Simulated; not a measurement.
# Rh2P2Sm, PBE +U: a self-consistent calculation at fixed positions

Program: an electronic-structure code (development build), plane waves with its own PAW datasets. The cell is a known structure type with other elements put in, then strained and with its atoms displaced. It was generated, and needn't be a real material.

## Input

Lengths are in Å, energies in eV and positions fractional. Keys for the starting density, mixing and convergence are left out.

```yaml
crystal:
  lattice:
    - [-0.056084, 4.079157, -0.003274]
    - [4.168553, -0.056084, 0.262428]
    - [1.726451, 2.015651, -4.911546]
  atoms:
    - { symbol: Rh, position: [0.753742, 0.242464, 0.493029], spin: 0.7 }
    - { symbol: Rh, position: [0.237758, 0.729628, 0.488401], spin: 0.7 }
    - { symbol: P, position: [0.393843, 0.366264, 0.220894] }
    - { symbol: P, position: [0.669662, 0.668818, 0.703156] }
    - { symbol: Sm, position: [0.008321, 0.967601, 0.015246], spin: 3.5 }
  symmetry: { detect: false, time_reversal: true }
kpoints:
  mp_grid: { grid: [5, 5, 4], shift: [0.5, 0.5, 0.0] }
magnetization:
  spin_polarized: true
scf:
  occupations: { method: fermi_dirac, width: 0.0109 }
hamiltonian:
  pseudopotentials: { kind: paw }
  xc: pbe
  hubbard:
    projectors: all-electron-ortho-atomic
    sites:
      - { species: Rh, l: d, u_eff: 0.88 }
      - { species: Sm, l: f, u_eff: 6.85 }
basis:
  ecutwfc: 420
```

## Result

- Free energy: -22563.9477 eV per cell, -4512.7895 eV per atom (its zero depends on the PAW datasets)
- Energy extrapolated to zero smearing: -22563.9472 eV per cell
- Valence electrons: 60
- k-points at the start of the run: 51
- Spin: collinear
- Total spin moment of the cell: about 6.2 μB

Electrons near each atom are the smooth valence density's integral over a sphere (radii in Å: Rh 1.40, P 1.39, Sm 1.40). The spheres may overlap, only waves up to 11 Å⁻¹ are summed, and the values aren't ionic charges. The spin moments are the program's own, from other spheres that don't overlap.

| Atom | Electrons | Spin moment, μB |
|---|---|---|
| Rh 1 | 16.55 | 0.04 |
| Rh 2 | 16.65 | 0.04 |
| P 3 | 4.79 | -0.01 |
| P 4 | 5.15 | 0.00 |
| Sm 5 | 13.91 | 5.80 |

Long-wave Fourier components of the smooth valence density, as its integral over the cell times exp(-iG·r), in electrons:

| h k l | d, Å | Re | Im |
|---|---|---|---|
| 0 0 1 | 5.010 | -16.4 | -2.96 |
| 0 1 0 | 4.013 | 6.59 | 2.50 |
| 1 0 0 | 3.779 | 8.63 | 0.13 |
| 1 0 1 | 3.776 | 5.12 | -1.86 |
| 0 1 1 | 3.666 | 7.86 | 0.83 |
| 1 -1 0 | 2.946 | -9.39 | -1.23 |
| 1 1 1 | 2.867 | -8.75 | -3.33 |
| 0 1 -1 | 2.779 | 10.7 | 1.58 |
| 1 -1 1 | 2.646 | 26.0 | -2.78 |
| 1 1 0 | 2.590 | 25.4 | 3.50 |
| 1 0 -1 | 2.585 | 8.55 | -0.46 |
| 1 0 2 | 2.583 | 10.4 | -1.13 |
| 0 0 2 | 2.505 | 23.0 | -0.35 |
| 0 1 2 | 2.451 | 7.06 | 0.32 |

This state isn't known to be the ground state. An open f shell has many self-consistent states, and a run often ends in a higher one.
